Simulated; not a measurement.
# In2C2Mg, PBEsol: a self-consistent calculation at fixed positions

Program: an electronic-structure code (development build), plane waves with its own PAW datasets. The cell is a known structure type with other elements put in, then strained and with its atoms displaced. It was generated, and needn't be a real material.

## Input

Lengths are in Å, energies in eV and positions fractional. Keys for the starting density, mixing and convergence are left out.

```yaml
crystal:
  lattice:
    - [3.64101, 0.03386, -0.035765]
    - [-1.791181, 3.226884, 0.012774]
    - [-0.061606, -0.010161, 6.279443]
  atoms:
    - { symbol: In, position: [0.319943, 0.674293, 0.376555] }
    - { symbol: In, position: [0.655989, 0.334942, 0.62746] }
    - { symbol: C, position: [0.338067, 0.659161, 0.738331] }
    - { symbol: C, position: [0.666488, 0.313967, 0.266899] }
    - { symbol: Mg, position: [0.004608, 0.998164, 0.002081] }
kpoints:
  mp_grid: { grid: [6, 6, 3], shift: [0.0, 0.0, 0.5] }
magnetization:
  spin_polarized: false
scf:
  occupations: { method: fermi_dirac, width: 0.0948 }
  lower_state_search: "off"
hamiltonian:
  pseudopotentials: { kind: paw }
  xc: pbesol
basis:
  ecutwfc: 420
```

## Result

- Free energy: -13450.8341 eV per cell, -2690.1668 eV per atom (its zero depends on the PAW datasets)
- Energy extrapolated to zero smearing: -13450.8323 eV per cell
- Valence electrons: 44
- k-points at the start of the run: 56
- Spin: not polarised

Electrons near each atom are the smooth valence density's integral over a sphere (radii in Å: In 1.40, C 1.06, Mg 1.40). The spheres may overlap, only waves up to 11 Å⁻¹ are summed, and the values aren't ionic charges.

| Atom | Electrons |
|---|---|
| In 1 | 12.01 |
| In 2 | 12.01 |
| C 3 | 3.69 |
| C 4 | 3.69 |
| Mg 5 | 8.73 |

Long-wave Fourier components of the smooth valence density, as its integral over the cell times exp(-iG·r), in electrons:

| h k l | d, Å | Re | Im |
|---|---|---|---|
| 0 0 1 | 6.279 | -7.47 | 0.09 |
| 0 1 0 | 3.243 | -3.01 | 0.08 |
| 1 0 0 | 3.200 | -3.32 | -0.76 |
| 1 -1 0 | 3.150 | -3.68 | -0.87 |
| 0 0 2 | 3.139 | 2.06 | -0.02 |
| 0 1 -1 | 2.885 | 7.14 | 0.66 |
| 0 1 1 | 2.878 | 17.0 | -0.85 |
| 1 0 -1 | 2.872 | 17.1 | 1.11 |
| 1 -1 -1 | 2.833 | 7.59 | -0.90 |
| 1 0 1 | 2.829 | 7.09 | -0.65 |
| 1 -1 1 | 2.798 | 17.0 | 1.30 |
| 1 0 -2 | 2.262 | -1.57 | -0.97 |
| 0 1 -2 | 2.259 | 16.9 | 0.30 |
| 0 1 2 | 2.252 | -1.77 | 0.54 |

This state isn't known to be the ground state.
